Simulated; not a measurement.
# CdHg3O2Eu2, r2SCAN: a self-consistent calculation at fixed positions

Program: an electronic-structure code (development build), plane waves with its own PAW datasets. The cell is a stack of two films. It was generated, and needn't be a real material.

## Input

Lengths are in Å, energies in eV and positions fractional. Keys for the starting density, mixing and convergence are left out.

```yaml
crystal:
  lattice:
    - [4.704936, 0.029465, 0.040565]
    - [0.00968, -3.542302, 0.004435]
    - [0.087671, -0.012034, 9.99269]
  atoms:
    - { symbol: Cd, position: [0.252709, 0.656624, 0.050943] }
    - { symbol: Hg, position: [0.747177, 0.418912, 0.222956] }
    - { symbol: O, position: [0.478441, 0.174786, 0.166052] }
    - { symbol: O, position: [0.058769, 0.660812, 0.275487] }
    - { symbol: Hg, position: [0.209785, 0.377936, 0.412055] }
    - { symbol: Hg, position: [0.221884, 0.407736, 0.725731] }
    - { symbol: Eu, position: [0.708113, 0.915039, 0.565332] }
    - { symbol: Eu, position: [0.714865, 0.916823, 0.864856] }
kpoints:
  mp_grid: { grid: [4, 5, 2], shift: [0.5, 0.0, 0.5] }
magnetization:
  spin_polarized: false
scf:
  occupations: { method: fermi_dirac, width: 0.0186 }
  lower_state_search: standard
hamiltonian:
  pseudopotentials: { kind: paw }
  xc: r2scan
basis:
  ecutwfc: 500
```

## Result

- Free energy: -68427.9075 eV per cell, -8553.4884 eV per atom (its zero depends on the PAW datasets)
- Energy extrapolated to zero smearing: -68427.8980 eV per cell
- Valence electrons: 126
- k-points at the start of the run: 20
- Spin: not polarised

Electrons near each atom are the smooth valence density's integral over a sphere (radii in Å: Cd 1.40, Hg 1.40, O 0.95, Eu 1.40). The spheres may overlap, only waves up to 11 Å⁻¹ are summed, and the values aren't ionic charges.

| Atom | Electrons |
|---|---|
| Cd 1 | 18.76 |
| Hg 2 | 20.11 |
| O 3 | 6.02 |
| O 4 | 5.98 |
| Hg 5 | 19.04 |
| Hg 6 | 18.69 |
| Eu 7 | 14.77 |
| Eu 8 | 14.79 |

Long-wave Fourier components of the smooth valence density, as its integral over the cell times exp(-iG·r), in electrons:

| h k l | d, Å | Re | Im |
|---|---|---|---|
| 0 0 1 | 9.992 | 0.23 | -8.42 |
| 0 0 2 | 4.996 | -11.0 | -5.49 |
| 1 0 0 | 4.705 | -0.20 | -10.1 |
| 1 0 1 | 4.285 | -4.98 | -3.15 |
| 1 0 -1 | 4.228 | -7.42 | 2.02 |
| 0 1 0 | 3.542 | -23.8 | -1.27 |
| 1 0 2 | 3.455 | -3.24 | -2.35 |
| 1 0 -2 | 3.396 | -5.20 | -18.0 |
| 0 1 1 | 3.341 | -6.35 | 34.3 |
| 0 1 -1 | 3.336 | 5.73 | -3.49 |
| 0 0 3 | 3.330 | -5.99 | -5.71 |
| 0 1 2 | 2.893 | 19.7 | 20.6 |
| 0 1 -2 | 2.886 | 11.1 | 15.1 |
| 1 -1 0 | 2.835 | -5.42 | 28.9 |

This state isn't known to be the ground state.
